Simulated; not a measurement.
# Be2K2F8Pb, PBEsol: a self-consistent calculation at fixed positions

Program: an electronic-structure code (development build), plane waves with its own PAW datasets. The cell is strained, with displaced atoms. It was generated, and needn't be a real material.

## Input

Lengths are in Å, energies in eV and positions fractional. Keys for the starting density, mixing and convergence are left out.

```yaml
crystal:
  lattice:
    - [5.535215, 0.094313, -0.007167]
    - [-2.68593, 4.786172, -0.0133]
    - [-2.74936, 1.539527, 6.945183]
  atoms:
    - { symbol: Be, position: [0.405413, 0.589278, 0.22188] }
    - { symbol: Be, position: [0.595322, 0.408135, 0.778545] }
    - { symbol: K, position: [0.200422, 0.788586, 0.619591] }
    - { symbol: K, position: [0.78957, 0.205001, 0.380579] }
    - { symbol: F, position: [0.324009, 0.660245, 0.990462] }
    - { symbol: F, position: [0.667708, 0.328896, 0.009654] }
    - { symbol: Pb, position: [0.003309, 0.010931, 0.999179] }
    - { symbol: F, position: [0.275509, 0.720562, 0.293113] }
    - { symbol: F, position: [0.27699, 0.257513, 0.301025] }
    - { symbol: F, position: [0.740098, 0.716203, 0.297562] }
    - { symbol: F, position: [0.725997, 0.283635, 0.707735] }
    - { symbol: F, position: [0.260144, 0.273246, 0.708531] }
    - { symbol: F, position: [0.731274, 0.738287, 0.706696] }
kpoints:
  mp_grid: { grid: [4, 4, 3], shift: [0.0, 0.0, 0.0] }
magnetization:
  spin_polarized: false
scf:
  occupations: { method: fermi_dirac }
  lower_state_search: "off"
hamiltonian:
  pseudopotentials: { kind: paw }
  xc: pbesol
basis:
  ecutwfc: 420
```

## Result

- Free energy: -21387.0284 eV per cell, -1645.1560 eV per atom (its zero depends on the PAW datasets)
- Energy extrapolated to zero smearing: -21387.0284 eV per cell
- Valence electrons: 92
- k-points at the start of the run: 26
- Spin: not polarised

Electrons near each atom are the smooth valence density's integral over a sphere (radii in Å: Be 1.31, K 1.40, F 0.96, Pb 1.40). The spheres may overlap, only waves up to 11 Å⁻¹ are summed, and the values aren't ionic charges.

| Atom | Electrons |
|---|---|
| Be 1 | 5.29 |
| Be 2 | 5.52 |
| K 3 | 7.84 |
| K 4 | 7.84 |
| F 5 | 6.71 |
| F 6 | 6.71 |
| Pb 7 | 11.61 |
| F 8 | 6.74 |
| F 9 | 6.73 |
| F 10 | 6.72 |
| F 11 | 6.75 |
| F 12 | 6.73 |
| F 13 | 6.73 |

Long-wave Fourier components of the smooth valence density, as its integral over the cell times exp(-iG·r), in electrons:

| h k l | d, Å | Re | Im |
|---|---|---|---|
| 0 0 1 | 6.947 | 3.29 | 0.23 |
| 1 0 0 | 4.739 | 1.56 | -0.19 |
| 0 1 0 | 4.714 | -0.14 | -0.91 |
| 1 -1 -1 | 4.614 | 0.17 | 0.59 |
| 1 0 -1 | 4.424 | 5.90 | -1.06 |
| 0 1 1 | 4.372 | 5.70 | -0.97 |
| 1 -1 0 | 4.311 | 5.96 | -0.64 |
| 0 1 -1 | 3.555 | -2.06 | -0.73 |
| 1 0 1 | 3.549 | -2.09 | 0.29 |
| 1 -1 -2 | 3.501 | -1.53 | 0.45 |
| 0 0 2 | 3.474 | -10.2 | 1.00 |
| 1 0 -2 | 3.176 | 10.2 | 0.06 |
| 0 1 2 | 3.145 | 11.2 | -0.64 |
| 1 -1 1 | 3.130 | 10.6 | 1.09 |

This state isn't known to be the ground state.
